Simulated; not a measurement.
# Pb2Yb2, HSE06: a self-consistent calculation at fixed positions

Program: an electronic-structure code (development build), plane waves with its own PAW datasets. The cell matches entry 1537924 of the Crystallography Open Database, at 1.035 times its volume per atom.

## Input

Lengths are in Å, energies in eV and positions fractional. Keys for the starting density, mixing and convergence are left out.

```yaml
crystal:
  lattice:
    - [5.143729, 0.0, 0.0]
    - [0.0, 5.143729, 0.0]
    - [0.0, 0.0, 4.494314]
  atoms:
    - { symbol: Pb, position: [0.0, 0.0, 0.0] }
    - { symbol: Pb, position: [0.5, 0.5, 0.0] }
    - { symbol: Yb, position: [0.0, 0.5, 0.5] }
    - { symbol: Yb, position: [0.5, 0.0, 0.5] }
kpoints:
  mp_grid: { grid: [2, 2, 3], shift: [0, 0, 0] }
magnetization:
  spin_polarized: false
scf:
  occupations: { method: methfessel_paxton, width: 0.0117 }
hamiltonian:
  pseudopotentials: { kind: paw }
  xc: hse06
basis:
  ecutwfc: 420
```

## Result

The hybrid ran on the mesh above. Its free energy and density were then corrected to a 4×4×4 mesh, by adding the change that a PBE run showed between the two meshes.

- Free energy: -51409.8070 eV per cell, -12852.4517 eV per atom (its zero depends on the PAW datasets)
- Valence electrons: 76
- Spin: not polarised

Electrons near each atom are the smooth valence density's integral over a sphere (radii in Å: Pb 1.40, Yb 1.40). The spheres may overlap, only waves up to 11 Å⁻¹ are summed, and the values aren't ionic charges.

| Atom | Electrons |
|---|---|
| Pb 1 | 12.08 |
| Pb 2 | 12.08 |
| Yb 3 | 22.07 |
| Yb 4 | 22.07 |

Long-wave Fourier components of the smooth valence density, as its integral over the cell times exp(-iG·r), in electrons:

| h k l | d, Å | Re | Im |
|---|---|---|---|
| 0 0 1 | 4.494 | -18.8 | 0.00 |
| 1 1 0 | 3.637 | -18.5 | 0.00 |
| 1 -1 0 | 3.637 | -18.5 | 0.00 |
| 1 1 1 | 2.827 | 45.9 | 0.00 |
| 1 1 -1 | 2.827 | 45.9 | 0.00 |
| 1 -1 1 | 2.827 | 45.9 | 0.00 |
| 1 -1 -1 | 2.827 | 45.9 | 0.00 |
| 0 2 0 | 2.572 | 42.7 | 0.00 |
| 2 0 0 | 2.572 | 42.5 | 0.00 |
| 0 0 2 | 2.247 | 37.0 | 0.00 |
| 0 2 1 | 2.232 | -16.8 | 0.00 |
| 0 2 -1 | 2.232 | -16.8 | 0.00 |
| 2 0 1 | 2.232 | -16.9 | 0.00 |
| 2 0 -1 | 2.232 | -16.9 | 0.00 |

This state isn't known to be the ground state.
